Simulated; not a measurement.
# SrPt3Al2, a composed functional: a self-consistent calculation at fixed positions

Program: an electronic-structure code (development build), plane waves with its own PAW datasets. The cell is a known structure type with other elements put in, at an estimated volume, with no exact symmetry. It was generated, and needn't be a real material.

## Input

Lengths are in Å, energies in eV and positions fractional. Keys for the starting density, mixing and convergence are left out.

```yaml
crystal:
  lattice:
    - [5.74862983, 0.00562285, 0.03857548]
    - [-2.86944488, 4.87663802, -0.06364385]
    - [0.02652454, -0.03521799, 3.89389565]
  atoms:
    - { symbol: Sr, position: [0.020403, 0.968205, 0.05455] }
    - { symbol: Pt, position: [0.489876, 0.019462, 0.468264] }
    - { symbol: Pt, position: [0.537765, 0.522158, 0.517759] }
    - { symbol: Pt, position: [0.005227, 0.449774, 0.567258] }
    - { symbol: Al, position: [0.709497, 0.384377, 0.062781] }
    - { symbol: Al, position: [0.280785, 0.655919, 0.025206] }
kpoints:
  mp_grid: { grid: [4, 4, 5], shift: [0.5, 0.0, 0.0] }
magnetization:
  spin_polarized: false
scf:
  occupations: { method: fermi_dirac, width: 0.0535 }
  lower_state_search: "off"
hamiltonian:
  pseudopotentials: { kind: paw }
  xc:
    exchange: { pbe: { weight: 1.0, kappa: 0.906, mu: 0.1345 } }
    correlation: { pbe: { weight: 1.0, beta: 0.0675 } }
basis:
  ecutwfc: 420
```

## Result

- Free energy: -41707.7932 eV per cell, -6951.2989 eV per atom (its zero depends on the PAW datasets)
- Energy extrapolated to zero smearing: -41707.7831 eV per cell
- Valence electrons: 70
- k-points at the start of the run: 40
- Spin: not polarised

Electrons near each atom are the smooth valence density's integral over a sphere (radii in Å: Sr 1.40, Pt 1.40, Al 1.40). The spheres may overlap, only waves up to 11 Å⁻¹ are summed, and the values aren't ionic charges.

| Atom | Electrons |
|---|---|
| Sr 1 | 8.15 |
| Pt 2 | 17.10 |
| Pt 3 | 17.08 |
| Pt 4 | 17.25 |
| Al 5 | 2.80 |
| Al 6 | 2.65 |

Long-wave Fourier components of the smooth valence density, as its integral over the cell times exp(-iG·r), in electrons:

| h k l | d, Å | Re | Im |
|---|---|---|---|
| 1 0 0 | 4.957 | -8.02 | 1.12 |
| 1 -1 0 | 4.948 | -8.89 | -1.77 |
| 0 1 0 | 4.879 | -9.12 | -2.64 |
| 0 0 1 | 3.893 | -30.3 | 1.56 |
| 1 -1 1 | 3.091 | 10.3 | -4.09 |
| 0 1 -1 | 3.070 | 12.2 | 13.0 |
| 1 0 1 | 3.066 | 15.3 | 1.99 |
| 1 0 -1 | 3.058 | 15.9 | -6.31 |
| 1 -1 -1 | 3.029 | 15.1 | 0.41 |
| 0 1 1 | 3.017 | 14.4 | -5.16 |
| 2 -1 0 | 2.874 | -4.86 | 8.20 |
| 1 1 0 | 2.833 | -5.75 | -5.78 |
| 1 -2 0 | 2.828 | -7.58 | -11.7 |
| 2 0 0 | 2.479 | 28.4 | -4.45 |

This state isn't known to be the ground state.
